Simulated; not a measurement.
# Cu4F8, r2SCAN: a self-consistent calculation at fixed positions

Program: an electronic-structure code (development build), plane waves with its own PAW datasets. The cell is a known structure type with other elements put in, at an estimated volume. It was generated, and needn't be a real material.

## Input

Lengths are in Å, energies in eV and positions fractional. Keys for the starting density, mixing and convergence are left out.

```yaml
crystal:
  lattice:
    - [4.829848, 0.0, 0.0]
    - [0.0, 4.828156, 0.0]
    - [-0.000846, 0.0, 4.829002]
  atoms:
    - { symbol: Cu, position: [0.7591, 0.1, 0.494] }
    - { symbol: Cu, position: [0.2409, 0.6, 0.506] }
    - { symbol: Cu, position: [0.2513, 0.107, 0.998] }
    - { symbol: Cu, position: [0.7487, 0.607, 0.002] }
    - { symbol: F, position: [0.855, 0.004, 0.101] }
    - { symbol: F, position: [0.145, 0.504, 0.899] }
    - { symbol: F, position: [0.15, 0.003, 0.602] }
    - { symbol: F, position: [0.85, 0.503, 0.398] }
    - { symbol: F, position: [0.647, 0.212, 0.894] }
    - { symbol: F, position: [0.353, 0.712, 0.106] }
    - { symbol: F, position: [0.357, 0.211, 0.395] }
    - { symbol: F, position: [0.643, 0.711, 0.605] }
kpoints:
  mp_grid: { grid: [4, 4, 4], shift: [0.5, 0.5, 0.5] }
magnetization:
  spin_polarized: false
scf:
  occupations: { method: fermi_dirac, width: 0.137 }
  lower_state_search: "off"
hamiltonian:
  pseudopotentials: { kind: paw }
  xc: r2scan
basis:
  ecutwfc: 500
```

## Result

- Free energy: -32991.0983 eV per cell, -2749.2582 eV per atom (its zero depends on the PAW datasets)
- Energy extrapolated to zero smearing: -32990.6329 eV per cell
- Valence electrons: 132
- k-points at the start of the run: 16
- Spin: not polarised

Electrons near each atom are the smooth valence density's integral over a sphere (radii in Å: Cu 1.40, F 0.96). The spheres may overlap, only waves up to 11 Å⁻¹ are summed, and the values aren't ionic charges.

| Atom | Electrons |
|---|---|
| Cu 1 | 18.57 |
| Cu 2 | 18.57 |
| Cu 3 | 18.56 |
| Cu 4 | 18.56 |
| F 5 | 6.78 |
| F 6 | 6.78 |
| F 7 | 6.78 |
| F 8 | 6.78 |
| F 9 | 6.77 |
| F 10 | 6.77 |
| F 11 | 6.77 |
| F 12 | 6.77 |

Long-wave Fourier components of the smooth valence density, as its integral over the cell times exp(-iG·r), in electrons:

| h k l | d, Å | Re | Im |
|---|---|---|---|
| 1 0 0 | 4.830 | 1.30 | 0.00 |
| 1 0 -1 | 3.415 | -2.80 | 0.00 |
| 1 0 1 | 3.415 | -0.23 | 0.00 |
| 1 1 0 | 3.415 | -0.85 | 0.54 |
| 1 -1 0 | 3.415 | 0.85 | 0.54 |
| 0 1 1 | 3.414 | -0.41 | -0.60 |
| 0 1 -1 | 3.414 | 0.41 | 0.60 |
| 1 1 -1 | 2.788 | -20.9 | -27.8 |
| 1 -1 -1 | 2.788 | 20.9 | -27.8 |
| 1 1 1 | 2.788 | -20.9 | -28.1 |
| 1 -1 1 | 2.788 | 20.9 | -28.1 |
| 2 0 0 | 2.415 | -61.6 | 0.00 |
| 0 0 2 | 2.414 | 61.8 | 0.00 |
| 0 2 0 | 2.414 | 16.0 | -59.5 |

This state isn't known to be the ground state.
